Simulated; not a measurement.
# Ta2N7SrLi2, r2SCAN: a self-consistent calculation at fixed positions

Program: an electronic-structure code (development build), plane waves with its own PAW datasets. The cell is a known structure type with other elements put in, at an estimated volume. It was generated, and needn't be a real material.

## Input

Lengths are in Å, energies in eV and positions fractional. Keys for the starting density, mixing and convergence are left out.

```yaml
crystal:
  lattice:
    - [0.0, 4.038311, 0.0]
    - [4.038311, 0.0, 0.0]
    - [2.019155, 2.019155, -9.303685]
  atoms:
    - { symbol: Ta, position: [0.38532, 0.38532, 0.22936] }
    - { symbol: Ta, position: [0.61468, 0.61468, 0.77064] }
    - { symbol: "N", position: [0.2817, 0.2817, 0.4366] }
    - { symbol: "N", position: [0.7183, 0.7183, 0.5634] }
    - { symbol: "N", position: [0.6014, 0.1014, 0.7972] }
    - { symbol: "N", position: [0.1014, 0.6014, 0.7972] }
    - { symbol: "N", position: [0.3986, 0.8986, 0.2028] }
    - { symbol: "N", position: [0.8986, 0.3986, 0.2028] }
    - { symbol: Sr, position: [0.0, 0.0, 0.0] }
    - { symbol: "N", position: [0.5, 0.5, 0.0] }
    - { symbol: Li, position: [0.75, 0.25, 0.5] }
    - { symbol: Li, position: [0.25, 0.75, 0.5] }
kpoints:
  mp_grid: { grid: [5, 5, 2], shift: [0.5, 0.5, 0.5] }
magnetization:
  spin_polarized: false
scf:
  occupations: { method: fermi_dirac }
  lower_state_search: "off"
hamiltonian:
  pseudopotentials: { kind: paw }
  xc: r2scan
basis:
  ecutwfc: 500
```

## Result

- Free energy: -26549.0814 eV per cell, -2212.4234 eV per atom (its zero depends on the PAW datasets)
- Energy extrapolated to zero smearing: -26548.9274 eV per cell
- Valence electrons: 77
- k-points at the start of the run: 15
- Spin: not polarised

Electrons near each atom are the smooth valence density's integral over a sphere (radii in Å: Ta 1.40, N 1.02, Sr 1.40, Li 1.40). The spheres may overlap, only waves up to 11 Å⁻¹ are summed, and the values aren't ionic charges.

| Atom | Electrons |
|---|---|
| Ta 1 | 11.98 |
| Ta 2 | 11.98 |
| N 3 | 4.76 |
| N 4 | 4.76 |
| N 5 | 4.80 |
| N 6 | 4.80 |
| N 7 | 4.80 |
| N 8 | 4.80 |
| Sr 9 | 8.09 |
| N 10 | 4.69 |
| Li 11 | 3.16 |
| Li 12 | 3.16 |

Long-wave Fourier components of the smooth valence density, as its integral over the cell times exp(-iG·r), in electrons:

| h k l | d, Å | Re | Im |
|---|---|---|---|
| 0 0 1 | 9.304 | 8.01 | 0.00 |
| 0 0 2 | 4.652 | -10.5 | 0.00 |
| 0 1 0 | 3.946 | -12.1 | 0.00 |
| 1 0 0 | 3.946 | -12.1 | 0.00 |
| 1 0 1 | 3.946 | -12.1 | 0.00 |
| 0 1 1 | 3.946 | -12.1 | 0.00 |
| 0 1 2 | 3.384 | 14.0 | 0.00 |
| 0 1 -1 | 3.384 | 14.0 | 0.00 |
| 1 0 2 | 3.384 | 14.0 | 0.00 |
| 1 0 -1 | 3.384 | 14.0 | 0.00 |
| 0 0 3 | 3.101 | -14.1 | 0.00 |
| 1 1 1 | 2.856 | 9.83 | 0.00 |
| 1 -1 0 | 2.856 | 9.82 | 0.00 |
| 0 1 3 | 2.737 | 6.16 | 0.00 |

This state isn't known to be the ground state.
